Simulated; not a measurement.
# K2Nd2S4, PBE: a self-consistent calculation at fixed positions

Program: an electronic-structure code (development build), plane waves with its own PAW datasets. The cell is strained, with displaced atoms. It was generated, and needn't be a real material.

## Input

Lengths are in Å, energies in eV and positions fractional. Keys for the starting density, mixing and convergence are left out.

```yaml
crystal:
  lattice:
    - [6.095718, 3.59965, 0.068826]
    - [-2.019048, 3.577379, 0.018401]
    - [2.076121, 1.262671, 7.227485]
  atoms:
    - { symbol: K, position: [0.016005, 0.014663, 0.995923] }
    - { symbol: K, position: [0.476297, 0.540651, 0.98081] }
    - { symbol: Nd, position: [0.99264, 0.530314, 0.48601] }
    - { symbol: Nd, position: [0.512498, 0.008646, 0.488565] }
    - { symbol: S, position: [0.253223, 0.508419, 0.690179] }
    - { symbol: S, position: [0.775693, 0.006845, 0.697228] }
    - { symbol: S, position: [0.243291, 0.994653, 0.28473] }
    - { symbol: S, position: [0.737012, 0.497103, 0.266783] }
kpoints:
  mp_grid: { grid: [3, 5, 3], shift: [0.0, 0.0, 0.5] }
magnetization:
  spin_polarized: true
scf:
  occupations: { method: fermi_dirac, width: 0.0168 }
hamiltonian:
  pseudopotentials: { kind: paw }
  xc: pbe
basis:
  ecutwfc: 420
```

## Result

- Free energy: -21360.1671 eV per cell, -2670.0209 eV per atom (its zero depends on the PAW datasets)
- Energy extrapolated to zero smearing: -21360.1671 eV per cell
- Valence electrons: 70
- k-points at the start of the run: 23
- Spin: collinear
- Total spin moment of the cell: about 6.0 μB

Electrons near each atom are the smooth valence density's integral over a sphere (radii in Å: K 1.40, Nd 1.40, S 1.32). The spheres may overlap, only waves up to 11 Å⁻¹ are summed, and the values aren't ionic charges. The spin moments are the program's own, from other spheres that don't overlap.

| Atom | Electrons | Spin moment, μB |
|---|---|---|
| K 1 | 7.87 | 0.00 |
| K 2 | 7.87 | 0.00 |
| Nd 3 | 11.56 | 3.00 |
| Nd 4 | 11.51 | 3.03 |
| S 5 | 5.39 | -0.05 |
| S 6 | 5.41 | -0.05 |
| S 7 | 5.40 | -0.05 |
| S 8 | 5.39 | -0.05 |

Long-wave Fourier components of the smooth valence density, as its integral over the cell times exp(-iG·r), in electrons:

| h k l | d, Å | Re | Im |
|---|---|---|---|
| 0 0 1 | 7.203 | -13.5 | -1.27 |
| 1 0 0 | 6.687 | 0.62 | -0.57 |
| 1 0 1 | 5.973 | 0.18 | -2.41 |
| 1 0 -1 | 4.255 | -0.39 | -2.06 |
| 0 1 0 | 4.107 | 0.32 | 2.34 |
| 1 0 2 | 3.720 | 0.51 | -1.97 |
| 0 0 2 | 3.602 | 15.3 | 1.88 |
| 0 1 1 | 3.581 | -0.22 | -0.50 |
| 0 1 -1 | 3.554 | -0.14 | 0.12 |
| 1 1 0 | 3.524 | -2.49 | 0.40 |
| 2 0 1 | 3.503 | -3.02 | 0.75 |
| 1 -1 0 | 3.475 | -3.67 | 0.55 |
| 1 1 1 | 3.418 | 13.3 | -2.69 |
| 1 -1 1 | 3.351 | 12.4 | 4.48 |

This state isn't known to be the ground state. An open f shell has many self-consistent states, and a run often ends in a higher one.
